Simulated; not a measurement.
# Zr2I6, r2SCAN: a self-consistent calculation at fixed positions

Program: an electronic-structure code (development build), plane waves with its own PAW datasets. The cell is a known structure type with other elements put in, then strained and with its atoms displaced. It was generated, and needn't be a real material.

## Input

Lengths are in Å, energies in eV and positions fractional. Keys for the starting density, mixing and convergence are left out.

```yaml
crystal:
  lattice:
    - [-0.016615, 4.319197, 0.001502]
    - [6.789216, -2.186493, 0.134737]
    - [-0.193498, -0.003471, -9.777794]
  atoms:
    - { symbol: Zr, position: [0.259935, 0.494568, 0.761976] }
    - { symbol: Zr, position: [0.76038, 0.495645, 0.244734] }
    - { symbol: I, position: [0.92547, 0.868966, 0.727722] }
    - { symbol: I, position: [0.11233, 0.179081, 0.288974] }
    - { symbol: I, position: [0.366663, 0.736801, 0.071591] }
    - { symbol: I, position: [0.673756, 0.309391, 0.571596] }
    - { symbol: I, position: [0.36608, 0.715482, 0.436279] }
    - { symbol: I, position: [0.603868, 0.271688, 0.930169] }
kpoints:
  mp_grid: { grid: [5, 3, 2], shift: [0.5, 0.0, 0.5] }
magnetization:
  spin_polarized: false
scf:
  occupations: { method: cold, width: 0.0171 }
  lower_state_search: "off"
hamiltonian:
  pseudopotentials: { kind: paw }
  xc: r2scan
basis:
  ecutwfc: 500
```

## Result

- Free energy: -53563.7036 eV per cell, -6695.4629 eV per atom (its zero depends on the PAW datasets)
- Energy extrapolated to zero smearing: -53563.7034 eV per cell
- Valence electrons: 126
- k-points at the start of the run: 15
- Spin: not polarised

Electrons near each atom are the smooth valence density's integral over a sphere (radii in Å: Zr 1.40, I 1.40). The spheres may overlap, only waves up to 11 Å⁻¹ are summed, and the values aren't ionic charges.

| Atom | Electrons |
|---|---|
| Zr 1 | 9.63 |
| Zr 2 | 9.64 |
| I 3 | 15.07 |
| I 4 | 15.10 |
| I 5 | 15.07 |
| I 6 | 15.10 |
| I 7 | 15.08 |
| I 8 | 15.09 |

Long-wave Fourier components of the smooth valence density, as the integral over the cell of the density times exp(-iG·r), in electrons:

| h k l | d, Å | Re | Im |
|---|---|---|---|
| 0 0 1 | 9.772 | -5.22 | 0.86 |
| 0 1 0 | 6.777 | -15.2 | -2.32 |
| 0 1 -1 | 5.675 | 0.35 | -1.57 |
| 0 1 1 | 5.468 | 1.40 | 3.08 |
| 0 0 2 | 4.886 | -7.16 | 2.29 |
| 1 -1 0 | 4.125 | -7.05 | -0.29 |
| 1 0 0 | 4.106 | -11.7 | -2.42 |
| 0 1 -2 | 4.040 | -13.4 | 2.06 |
| 0 1 2 | 3.891 | 4.82 | 3.33 |
| 1 -1 1 | 3.815 | 7.19 | -0.43 |
| 1 0 -1 | 3.803 | 6.48 | -2.96 |
| 1 -1 -1 | 3.785 | -13.9 | -4.98 |
| 1 0 1 | 3.768 | -20.9 | -0.97 |
| 0 2 0 | 3.388 | -34.6 | 7.40 |

This state isn't known to be the ground state.
